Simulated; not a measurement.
# BTb3In, a composed functional: a self-consistent calculation at fixed positions

Program: an electronic-structure code (development build), plane waves with its own PAW datasets. The cell is a known structure type with other elements put in, then strained and with its atoms displaced. It was generated, and needn't be a real material.

## Input

Lengths are in Å, energies in eV and positions fractional. Keys for the starting density, mixing and convergence are left out.

```yaml
crystal:
  lattice:
    - [4.849302, -0.031913, 0.000184]
    - [-0.031913, 4.890426, 0.074714]
    - [0.000184, 0.074714, 4.925795]
  atoms:
    - { symbol: B, position: [0.46702, 0.475182, 0.558648] }
    - { symbol: Tb, position: [0.495245, 0.46089, 0.040022] }
    - { symbol: Tb, position: [0.982517, 0.509134, 0.469648] }
    - { symbol: Tb, position: [0.525984, 0.046084, 0.482757] }
    - { symbol: In, position: [0.021572, 0.009012, 0.027031] }
kpoints:
  mp_grid: { grid: [4, 4, 4], shift: [0.0, 0.0, 0.5] }
magnetization:
  spin_polarized: false
scf:
  occupations: { method: fermi_dirac }
  lower_state_search: "off"
hamiltonian:
  pseudopotentials: { kind: paw }
  xc:
    exchange: { pbe: { weight: 1.0, kappa: 0.491, mu: 0.1951 } }
    correlation: pbe
basis:
  ecutwfc: 420
```

## Result

- Free energy: -35420.2871 eV per cell, -7084.0574 eV per atom (its zero depends on the PAW datasets)
- Energy extrapolated to zero smearing: -35419.2175 eV per cell
- Valence electrons: 73
- k-points at the start of the run: 32
- Spin: not polarised

Electrons near each atom are the smooth valence density's integral over a sphere (radii in Å: B 1.15, Tb 1.40, In 1.40). The spheres may overlap, only waves up to 11 Å⁻¹ are summed, and the values aren't ionic charges.

| Atom | Electrons |
|---|---|
| B 1 | 2.94 |
| Tb 2 | 17.05 |
| Tb 3 | 17.02 |
| Tb 4 | 17.11 |
| In 5 | 11.52 |

Long-wave Fourier components of the smooth valence density, as its integral over the cell times exp(-iG·r), in electrons:

| h k l | d, Å | Re | Im |
|---|---|---|---|
| 0 0 1 | 4.924 | -7.45 | -9.30 |
| 0 1 0 | 4.888 | -7.48 | -8.28 |
| 1 0 0 | 4.849 | -7.25 | 1.79 |
| 0 1 1 | 3.523 | -2.66 | 1.87 |
| 1 -1 0 | 3.465 | -2.55 | -7.16 |
| 1 0 1 | 3.456 | -2.03 | -4.51 |
| 1 0 -1 | 3.454 | -2.72 | -4.69 |
| 1 1 0 | 3.420 | -1.96 | 7.46 |
| 0 1 -1 | 3.417 | -0.63 | -2.33 |
| 1 -1 -1 | 2.863 | 39.5 | 0.50 |
| 1 1 1 | 2.838 | 37.7 | -3.38 |
| 1 -1 1 | 2.806 | 36.5 | 0.17 |
| 1 1 -1 | 2.781 | 35.6 | -2.88 |
| 0 0 2 | 2.462 | 33.7 | -1.60 |

This state isn't known to be the ground state.
